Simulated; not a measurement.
# O6RuBa2Yb, RPBE: a self-consistent calculation at fixed positions

Program: an electronic-structure code (development build), plane waves with its own PAW datasets. The cell is a slab in vacuum. It was generated, and needn't be a real material.

## Input

Lengths are in Å, energies in eV and positions fractional. Keys for the starting density, mixing and convergence are left out.

```yaml
crystal:
  lattice:
    - [5.779913, 0.0, 0.0]
    - [3.136744, -5.142112, 0.0]
    - [0.0, 0.0, 20.69525386]
  atoms:
    - { symbol: O, position: [0.970991, 0.57619, 0.53888351], spin: 0.0 }
    - { symbol: O, position: [0.183923, 0.204362, 0.41218057], spin: 0.0 }
    - { symbol: O, position: [0.733962, 0.186465, 0.41072219], spin: 0.0 }
    - { symbol: O, position: [0.539361, 0.564048, 0.53412161], spin: 0.0 }
    - { symbol: O, position: [0.514025, 0.045783, 0.53128078], spin: 0.0 }
    - { symbol: O, position: [0.1814, 0.735463, 0.4109851], spin: 0.0 }
    - { symbol: Ru, position: [0.644069, 0.741759, 0.58927781], spin: 2.0 }
    - { symbol: Ba, position: [0.98676, 0.063779, 0.53765608], spin: 0.0 }
    - { symbol: Ba, position: [0.704348, 0.715177, 0.41696085], spin: 0.0 }
    - { symbol: Yb, position: [0.344676, 0.374184, 0.46898053], spin: 1.0 }
kpoints:
  mp_grid: { grid: [4, 4, 1], shift: [0.0, 0.0, 0.0] }
magnetization:
  spin_polarized: true
scf:
  occupations: { method: fermi_dirac }
hamiltonian:
  pseudopotentials: { kind: paw }
  xc: rpbe
efield:
  axis: 3
  dipole_correction: true
basis:
  ecutwfc: 420
```

## Result

- Free energy: -35025.5422 eV per cell, -3502.5542 eV per atom (its zero depends on the PAW datasets)
- Energy extrapolated to zero smearing: -35025.3879 eV per cell
- Valence electrons: 96
- k-points at the start of the run: 10
- Spin: collinear
- Total spin moment of the cell: about 4.0 μB

Electrons near each atom are the smooth valence density's integral over a sphere (radii in Å: O 0.95, Ru 1.40, Ba 1.40, Yb 1.40). The spheres may overlap, only waves up to 11 Å⁻¹ are summed, and the values aren't ionic charges. The spin moments are the program's own, from other spheres that don't overlap.

| Atom | Electrons | Spin moment, μB |
|---|---|---|
| O 1 | 5.62 | 0.10 |
| O 2 | 5.49 | 0.52 |
| O 3 | 5.40 | 0.69 |
| O 4 | 5.64 | 0.13 |
| O 5 | 5.65 | 0.08 |
| O 6 | 5.43 | 0.64 |
| Ru 7 | 15.41 | 0.62 |
| Ba 8 | 7.36 | -0.01 |
| Ba 9 | 7.35 | 0.00 |
| Yb 10 | 22.35 | 0.68 |

Long-wave Fourier components of the smooth valence density, as its integral over the cell times exp(-iG·r), in electrons:

| h k l | d, Å | Re | Im |
|---|---|---|---|
| 0 0 1 | 20.695 | -87.3 | -4.48 |
| 0 0 2 | 10.348 | 64.2 | 7.32 |
| 0 0 3 | 6.898 | -34.6 | -7.46 |
| 0 0 4 | 5.174 | 7.52 | 4.96 |
| 0 1 0 | 5.142 | -12.0 | 0.53 |
| 1 1 0 | 5.141 | -14.0 | 8.46 |
| 0 1 1 | 4.990 | 2.43 | 2.75 |
| 0 1 -1 | 4.990 | 21.3 | -0.02 |
| 1 1 1 | 4.989 | 20.6 | -14.2 |
| 1 1 -1 | 4.989 | 4.17 | -4.91 |
| 1 0 0 | 4.934 | -16.2 | -1.91 |
| 1 0 1 | 4.800 | 6.36 | 0.58 |
| 1 0 -1 | 4.800 | 23.9 | 6.19 |
| 0 1 2 | 4.605 | 4.87 | -9.12 |

This state isn't known to be the ground state.
